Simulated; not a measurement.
# Se8Mg2, PBE: a self-consistent calculation at fixed positions

Program: an electronic-structure code (development build), plane waves with its own PAW datasets. The cell is a known structure type with other elements put in, at an estimated volume. It was generated, and needn't be a real material.

## Input

Lengths are in Å, energies in eV and positions fractional. Keys for the starting density, mixing and convergence are left out.

```yaml
crystal:
  lattice:
    - [5.698849, 0.0, 0.0]
    - [0.0, 5.633485, 0.0]
    - [-1.25542, 0.0, 8.242725]
  atoms:
    - { symbol: Se, position: [0.7481, 0.2928, 0.7461] }
    - { symbol: Se, position: [0.2519, 0.7928, 0.7539] }
    - { symbol: Se, position: [0.2519, 0.7072, 0.2539] }
    - { symbol: Se, position: [0.7481, 0.2072, 0.2461] }
    - { symbol: Se, position: [0.6036, 0.8904, 0.4013] }
    - { symbol: Se, position: [0.3964, 0.3904, 0.0987] }
    - { symbol: Se, position: [0.3964, 0.1096, 0.5987] }
    - { symbol: Se, position: [0.6036, 0.6096, 0.9013] }
    - { symbol: Mg, position: [0.0, 0.0, 0.0] }
    - { symbol: Mg, position: [0.0, 0.5, 0.5] }
kpoints:
  mp_grid: { grid: [3, 3, 3], shift: [0.5, 0.0, 0.5] }
magnetization:
  spin_polarized: false
scf:
  occupations: { method: fermi_dirac }
  lower_state_search: "off"
hamiltonian:
  pseudopotentials: { kind: paw }
  xc: pbe
basis:
  ecutwfc: 420
```

## Result

- Free energy: -47598.1215 eV per cell, -4759.8121 eV per atom (its zero depends on the PAW datasets)
- Energy extrapolated to zero smearing: -47598.0149 eV per cell
- Valence electrons: 148
- k-points at the start of the run: 10
- Spin: not polarised

Electrons near each atom are the smooth valence density's integral over a sphere (radii in Å: Se 1.40, Mg 1.40). The spheres may overlap, only waves up to 11 Å⁻¹ are summed, and the values aren't ionic charges.

| Atom | Electrons |
|---|---|
| Se 1 | 15.01 |
| Se 2 | 15.01 |
| Se 3 | 15.01 |
| Se 4 | 15.01 |
| Se 5 | 15.05 |
| Se 6 | 15.05 |
| Se 7 | 15.05 |
| Se 8 | 15.05 |
| Mg 9 | 8.65 |
| Mg 10 | 8.65 |

Long-wave Fourier components of the smooth valence density, as its integral over the cell times exp(-iG·r), in electrons:

| h k l | d, Å | Re | Im |
|---|---|---|---|
| 1 0 0 | 5.634 | -28.0 | 0.00 |
| 0 1 1 | 4.651 | -16.7 | 0.00 |
| 0 1 -1 | 4.651 | -16.7 | 0.00 |
| 0 0 2 | 4.121 | -18.8 | 0.00 |
| 1 1 0 | 3.984 | 29.1 | 0.00 |
| 1 -1 0 | 3.984 | -29.1 | 0.00 |
| 1 1 -1 | 3.746 | 13.5 | 0.00 |
| 1 -1 -1 | 3.746 | 13.5 | 0.00 |
| 1 0 -2 | 3.594 | 28.3 | 0.00 |
| 1 1 1 | 3.446 | 63.4 | 0.00 |
| 1 -1 1 | 3.446 | 63.4 | 0.00 |
| 0 1 2 | 3.326 | -29.8 | 0.00 |
| 0 1 -2 | 3.326 | 29.8 | 0.00 |
| 1 0 2 | 3.111 | -19.9 | 0.00 |

This state isn't known to be the ground state.
